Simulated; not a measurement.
# F6KAgCs2, r2SCAN: a self-consistent calculation at fixed positions

Program: an electronic-structure code (development build), plane waves with its own PAW datasets. The cell is a slab in vacuum. It was generated, and needn't be a real material.

## Input

Lengths are in Å, energies in eV and positions fractional. Keys for the starting density, mixing and convergence are left out.

```yaml
crystal:
  lattice:
    - [6.710773, 0.0, 0.0]
    - [3.379198, -5.626213, 0.0]
    - [0.0, 0.0, 21.1328788]
  atoms:
    - { symbol: F, position: [0.506836, 0.503469, 0.58859902] }
    - { symbol: F, position: [0.354292, 0.865883, 0.45680515] }
    - { symbol: F, position: [0.898356, 0.870141, 0.46016189] }
    - { symbol: F, position: [0.036701, 0.525069, 0.59778315] }
    - { symbol: F, position: [0.878049, 0.337376, 0.45375251] }
    - { symbol: F, position: [0.491961, 0.055615, 0.59414094] }
    - { symbol: K, position: [0.690713, 0.691223, 0.52557062] }
    - { symbol: Ag, position: [0.04049, 0.047372, 0.40221685] }
    - { symbol: Cs, position: [0.365385, 0.373315, 0.46528663] }
    - { symbol: Cs, position: [0.036982, 0.019978, 0.58819908] }
kpoints:
  mp_grid: { grid: [3, 3, 1], shift: [0.0, 0.5, 0.0] }
magnetization:
  spin_polarized: false
scf:
  occupations: { method: gaussian, width: 0.0792 }
  lower_state_search: "off"
hamiltonian:
  pseudopotentials: { kind: paw }
  xc: r2scan
efield:
  axis: 3
  dipole_correction: true
  amplitude: -0.03
basis:
  ecutwfc: 500
```

## Result

- Free energy: -25376.6262 eV per cell, -2537.6626 eV per atom (its zero depends on the PAW datasets)
- Energy extrapolated to zero smearing: -25376.5744 eV per cell
- Valence electrons: 88
- k-points at the start of the run: 5
- Spin: not polarised

Electrons near each atom are the smooth valence density's integral over a sphere (radii in Å: F 0.96, K 1.40, Ag 1.40, Cs 1.40). The spheres may overlap, only waves up to 11 Å⁻¹ are summed, and the values aren't ionic charges.

| Atom | Electrons |
|---|---|
| F 1 | 6.54 |
| F 2 | 6.67 |
| F 3 | 6.65 |
| F 4 | 6.52 |
| F 5 | 6.69 |
| F 6 | 6.52 |
| K 7 | 7.91 |
| Ag 8 | 17.97 |
| Cs 9 | 6.67 |
| Cs 10 | 6.67 |

Long-wave Fourier components of the smooth valence density, as the integral over the cell of the density times exp(-iG·r), in electrons:

| h k l | d, Å | Re | Im |
|---|---|---|---|
| 0 0 1 | 21.133 | -77.7 | -0.52 |
| 0 0 2 | 10.566 | 51.0 | 2.10 |
| 0 0 3 | 7.044 | -17.5 | -5.23 |
| 1 1 0 | 5.774 | 11.7 | -11.9 |
| 1 0 0 | 5.753 | 14.5 | -1.75 |
| 0 1 0 | 5.626 | 13.5 | -0.14 |
| 1 1 1 | 5.570 | -15.4 | 0.18 |
| 1 1 -1 | 5.570 | -3.24 | 20.8 |
| 1 0 1 | 5.551 | -13.3 | -10.1 |
| 1 0 -1 | 5.551 | -9.62 | 11.2 |
| 0 1 1 | 5.437 | -13.6 | -11.5 |
| 0 1 -1 | 5.437 | -7.91 | 9.51 |
| 0 0 4 | 5.283 | -11.2 | 9.51 |
| 1 1 2 | 5.067 | 12.9 | 10.1 |

This state isn't known to be the ground state.
